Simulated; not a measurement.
# Te3La3C4Na4O8, r2SCAN: a self-consistent calculation at fixed positions

Program: an electronic-structure code (development build), plane waves with its own PAW datasets. The cell is a stack of two films. It was generated, and needn't be a real material.

## Input

Lengths are in Å, energies in eV and positions fractional. Keys for the starting density, mixing and convergence are left out.

```yaml
crystal:
  lattice:
    - [4.391948, -0.023358, -0.036815]
    - [0.017578, 4.44069, -0.001437]
    - [-0.150022, -0.004459, 18.190593]
  atoms:
    - { symbol: Te, position: [0.55408, 0.888377, 0.087748] }
    - { symbol: Te, position: [0.050105, 0.355636, 0.255336] }
    - { symbol: Te, position: [0.557417, 0.862564, 0.431895] }
    - { symbol: La, position: [0.038695, 0.377983, 0.087704] }
    - { symbol: La, position: [0.591461, 0.884202, 0.260417] }
    - { symbol: La, position: [0.065031, 0.358212, 0.436327] }
    - { symbol: C, position: [0.571892, 0.399163, 0.596155] }
    - { symbol: C, position: [0.066445, 0.911053, 0.809129] }
    - { symbol: C, position: [0.579641, 0.880832, 0.696674] }
    - { symbol: C, position: [0.066377, 0.376641, 0.923796] }
    - { symbol: Na, position: [0.070478, 0.883103, 0.59016] }
    - { symbol: Na, position: [0.544439, 0.354783, 0.812336] }
    - { symbol: Na, position: [0.068823, 0.387316, 0.702723] }
    - { symbol: Na, position: [0.54645, 0.863025, 0.925324] }
    - { symbol: O, position: [0.161133, 0.395495, 0.591141] }
    - { symbol: O, position: [0.659464, 0.874902, 0.818624] }
    - { symbol: O, position: [0.605991, 0.805138, 0.588596] }
    - { symbol: O, position: [0.064097, 0.300099, 0.81461] }
    - { symbol: O, position: [0.996277, 0.90619, 0.709005] }
    - { symbol: O, position: [0.48487, 0.415884, 0.919594] }
    - { symbol: O, position: [0.565733, 0.475508, 0.70114] }
    - { symbol: O, position: [0.043562, 0.941671, 0.925865] }
kpoints:
  mp_grid: { grid: [4, 4, 1], shift: [0.0, 0.5, 0.5] }
magnetization:
  spin_polarized: false
scf:
  occupations: { method: gaussian, width: 0.0199 }
  lower_state_search: "off"
hamiltonian:
  pseudopotentials: { kind: paw }
  xc: r2scan
basis:
  ecutwfc: 500
```

## Result

- Free energy: -51271.3529 eV per cell, -2330.5160 eV per atom (its zero depends on the PAW datasets)
- Energy extrapolated to zero smearing: -51271.3512 eV per cell
- Valence electrons: 181
- k-points at the start of the run: 8
- Spin: not polarised

Electrons near each atom are the smooth valence density's integral over a sphere (radii in Å: Te 1.40, La 1.40, C 1.06, Na 1.40, O 0.95). The spheres may overlap, only waves up to 11 Å⁻¹ are summed, and the values aren't ionic charges.

| Atom | Electrons |
|---|---|
| Te 1 | 14.34 |
| Te 2 | 14.39 |
| Te 3 | 14.32 |
| La 4 | 8.18 |
| La 5 | 8.27 |
| La 6 | 8.16 |
| C 7 | 3.12 |
| C 8 | 3.15 |
| C 9 | 3.05 |
| C 10 | 3.04 |
| Na 11 | 8.74 |
| Na 12 | 9.01 |
| Na 13 | 8.95 |
| Na 14 | 8.96 |
| O 15 | 5.55 |
| O 16 | 5.48 |
| O 17 | 5.50 |
| O 18 | 5.53 |
| O 19 | 5.51 |
| O 20 | 5.51 |
| O 21 | 5.52 |
| O 22 | 5.42 |

Long-wave Fourier components of the smooth valence density, as its integral over the cell times exp(-iG·r), in electrons:

| h k l | d, Å | Re | Im |
|---|---|---|---|
| 0 0 1 | 18.189 | 0.76 | 20.6 |
| 0 0 2 | 9.094 | -9.62 | 0.25 |
| 0 0 3 | 6.063 | -3.00 | 2.01 |
| 0 0 4 | 4.547 | -8.59 | 2.61 |
| 0 1 0 | 4.441 | 5.39 | 3.72 |
| 1 0 0 | 4.392 | -4.56 | 3.65 |
| 0 1 -1 | 4.315 | 3.19 | 0.08 |
| 0 1 1 | 4.313 | 4.82 | -8.64 |
| 1 0 -1 | 4.285 | -9.31 | 3.25 |
| 1 0 1 | 4.253 | -7.95 | 4.14 |
| 0 1 -2 | 3.991 | 8.87 | 15.4 |
| 0 1 2 | 3.989 | 19.2 | 21.8 |
| 1 0 -2 | 3.981 | -11.7 | 9.26 |
| 1 0 2 | 3.929 | -19.5 | -12.1 |

This state isn't known to be the ground state.
